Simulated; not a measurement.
# CuBr, r2SCAN: a self-consistent calculation at fixed positions

Program: an electronic-structure code (development build), plane waves with its own PAW datasets. The cell is a known structure type with other elements put in, at an estimated volume. It was generated, and needn't be a real material.

## Input

Lengths are in Å, energies in eV and positions fractional. Keys for the starting density, mixing and convergence are left out.

```yaml
crystal:
  lattice:
    - [0.0, 2.79256847, 2.79256847]
    - [2.79256847, 0.0, 2.79256847]
    - [2.79256847, 2.79256847, 0.0]
  atoms:
    - { symbol: Cu, position: [0.25, 0.25, 0.25] }
    - { symbol: Br, position: [0.0, 0.0, 0.0] }
kpoints:
  mp_grid: { grid: [6, 6, 6], shift: [0.0, 0.0, 0.0] }
magnetization:
  spin_polarized: false
scf:
  occupations: { method: fermi_dirac, width: 0.0412 }
  lower_state_search: "off"
hamiltonian:
  pseudopotentials: { kind: paw }
  xc: r2scan
basis:
  ecutwfc: 500
```

## Result

- Free energy: -9424.7453 eV per cell, -4712.3726 eV per atom (its zero depends on the PAW datasets)
- Energy extrapolated to zero smearing: -9424.7453 eV per cell
- Valence electrons: 26
- k-points at the start of the run: 16
- Spin: not polarised

Electrons near each atom are the smooth valence density's integral over a sphere (radii in Å: Cu 1.40, Br 1.40). The spheres may overlap, only waves up to 11 Å⁻¹ are summed, and the values aren't ionic charges.

| Atom | Electrons |
|---|---|
| Cu 1 | 18.50 |
| Br 2 | 6.25 |

Long-wave Fourier components of the smooth valence density, as its integral over the cell times exp(-iG·r), in electrons:

| h k l | d, Å | Re | Im |
|---|---|---|---|
| 0 0 1 | 3.225 | 3.21 | -15.1 |
| 0 1 0 | 3.225 | 3.21 | -15.1 |
| 1 0 0 | 3.225 | 3.21 | -15.1 |
| 1 1 1 | 3.225 | 3.21 | 15.1 |
| 0 1 1 | 2.793 | -11.7 | 0.00 |
| 1 0 1 | 2.793 | -11.7 | 0.00 |
| 1 1 0 | 2.793 | -11.7 | 0.00 |
| 1 2 1 | 1.975 | 12.1 | 0.00 |
| 2 1 1 | 1.975 | 12.1 | 0.00 |
| 0 1 -1 | 1.975 | 12.1 | 0.00 |
| 1 0 -1 | 1.975 | 12.1 | 0.00 |
| 1 1 2 | 1.975 | 12.1 | 0.00 |
| 1 -1 0 | 1.975 | 12.1 | 0.00 |
| 0 1 2 | 1.684 | 0.12 | 9.87 |

This state isn't known to be the ground state.
